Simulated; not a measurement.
# Sn2Te2, PBE: a self-consistent calculation at fixed positions

Program: an electronic-structure code (development build), plane waves with its own PAW datasets. The cell is strained, with displaced atoms. It was generated, and needn't be a real material.

## Input

Lengths are in Å, energies in eV and positions fractional. Keys for the starting density, mixing and convergence are left out.

```yaml
crystal:
  lattice:
    - [-3.178278, 0.124732, 3.209191]
    - [3.186065, -0.090359, 3.216979]
    - [-0.21509, 6.237175, 0.034373]
  atoms:
    - { symbol: Sn, position: [0.96218, 0.021951, 0.992911] }
    - { symbol: Sn, position: [0.47638, 0.511225, 0.487737] }
    - { symbol: Te, position: [0.03238, 0.97452, 0.524175] }
    - { symbol: Te, position: [0.485764, 0.53408, 0.037869] }
kpoints:
  mp_grid: { grid: [4, 4, 3], shift: [0.5, 0.0, 0.0] }
magnetization:
  spin_polarized: false
scf:
  occupations: { method: fermi_dirac }
  lower_state_search: "off"
hamiltonian:
  pseudopotentials: { kind: paw }
  xc: pbe
basis:
  ecutwfc: 420
```

## Result

- Free energy: -26009.3229 eV per cell, -6502.3307 eV per atom (its zero depends on the PAW datasets)
- Energy extrapolated to zero smearing: -26009.3205 eV per cell
- Valence electrons: 60
- k-points at the start of the run: 24
- Spin: not polarised

Electrons near each atom are the smooth valence density's integral over a sphere (radii in Å: Sn 1.40, Te 1.40). The spheres may overlap, only waves up to 11 Å⁻¹ are summed, and the values aren't ionic charges.

| Atom | Electrons |
|---|---|
| Sn 1 | 12.07 |
| Sn 2 | 12.13 |
| Te 3 | 14.12 |
| Te 4 | 14.12 |

Long-wave Fourier components of the smooth valence density, as its integral over the cell times exp(-iG·r), in electrons:

| h k l | d, Å | Re | Im |
|---|---|---|---|
| 0 0 1 | 6.226 | -0.22 | -1.55 |
| 0 1 0 | 4.525 | 0.03 | 3.86 |
| 1 0 0 | 4.511 | -0.40 | -2.65 |
| 1 0 1 | 3.755 | -2.92 | 10.3 |
| 0 1 -1 | 3.733 | -2.83 | -6.77 |
| 0 1 1 | 3.591 | -1.95 | 3.81 |
| 1 0 -1 | 3.559 | -2.61 | -0.46 |
| 1 1 0 | 3.213 | 36.9 | -0.17 |
| 1 -1 0 | 3.177 | 34.8 | 4.35 |
| 0 0 2 | 3.113 | 34.4 | -5.41 |
| 1 -1 1 | 2.911 | 0.83 | 6.03 |
| 1 1 1 | 2.868 | -0.41 | -1.53 |
| 1 1 -1 | 2.842 | -0.02 | 0.45 |
| 1 -1 -1 | 2.755 | -1.42 | 7.69 |

This state isn't known to be the ground state.
